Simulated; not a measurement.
# Cd4P6Cl2, a composed functional: a self-consistent calculation at fixed positions

Program: an electronic-structure code (development build), plane waves with its own PAW datasets. The cell is strained, with displaced atoms. It was generated, and needn't be a real material.

## Input

Lengths are in Å, energies in eV and positions fractional. Keys for the starting density, mixing and convergence are left out.

```yaml
crystal:
  lattice:
    - [4.029859, 4.499077, 0.07798]
    - [4.122799, -4.581517, -0.032536]
    - [1.405787, -0.105923, -7.44891]
  atoms:
    - { symbol: Cd, position: [0.132096, 0.817997, 0.007521] }
    - { symbol: Cd, position: [0.900188, 0.149026, 0.423636] }
    - { symbol: Cd, position: [0.630228, 0.336251, 0.925148] }
    - { symbol: Cd, position: [0.350241, 0.630483, 0.412547] }
    - { symbol: P, position: [0.131597, 0.07024, 0.66478] }
    - { symbol: P, position: [0.102549, 0.193602, 0.177001] }
    - { symbol: P, position: [0.048627, 0.46771, 0.952303] }
    - { symbol: P, position: [0.465473, 0.056456, 0.456067] }
    - { symbol: P, position: [0.418969, 0.320255, 0.234349] }
    - { symbol: P, position: [0.2914, 0.427835, 0.734502] }
    - { symbol: Cl, position: [0.561566, 0.88798, 0.010185] }
    - { symbol: Cl, position: [0.918201, 0.595868, 0.506711] }
kpoints:
  mp_grid: { grid: [3, 3, 3], shift: [0.0, 0.0, 0.0] }
magnetization:
  spin_polarized: false
scf:
  occupations: { method: tetrahedron }
  lower_state_search: "off"
hamiltonian:
  pseudopotentials: { kind: paw }
  xc: { exchange: r2scan, correlation: pbe }
basis:
  ecutwfc: 500
```

## Result

- Free energy: -39796.9595 eV per cell, -3316.4133 eV per atom (its zero depends on the PAW datasets)
- Valence electrons: 124
- k-points at the start of the run: 14
- Spin: not polarised

Electrons near each atom are the smooth valence density's integral over a sphere (radii in Å: Cd 1.40, P 1.39, Cl 1.28). The spheres may overlap, only waves up to 11 Å⁻¹ are summed, and the values aren't ionic charges.

| Atom | Electrons |
|---|---|
| Cd 1 | 18.78 |
| Cd 2 | 19.09 |
| Cd 3 | 18.68 |
| Cd 4 | 18.71 |
| P 5 | 4.41 |
| P 6 | 5.20 |
| P 7 | 4.89 |
| P 8 | 4.52 |
| P 9 | 4.91 |
| P 10 | 4.62 |
| Cl 11 | 6.24 |
| Cl 12 | 6.23 |

Long-wave Fourier components of the smooth valence density, as its integral over the cell times exp(-iG·r), in electrons:

| h k l | d, Å | Re | Im |
|---|---|---|---|
| 0 0 1 | 7.455 | 2.42 | -10.8 |
| 0 1 0 | 6.056 | -4.24 | -5.72 |
| 1 0 0 | 5.964 | 4.62 | -11.6 |
| 0 1 1 | 5.095 | 5.90 | -1.21 |
| 1 0 1 | 4.949 | -13.0 | -1.85 |
| 1 -1 0 | 4.539 | -13.7 | 2.45 |
| 1 0 -1 | 4.411 | 0.34 | 3.97 |
| 0 1 -1 | 4.386 | -2.34 | 8.80 |
| 1 1 0 | 4.010 | 45.1 | 4.98 |
| 1 -1 -1 | 3.920 | -27.4 | -42.1 |
| 1 -1 1 | 3.835 | 11.7 | -42.8 |
| 1 1 1 | 3.830 | -1.12 | 0.82 |
| 0 0 2 | 3.728 | 45.1 | 33.4 |
| 0 1 2 | 3.415 | 12.6 | 2.15 |

This state isn't known to be the ground state.
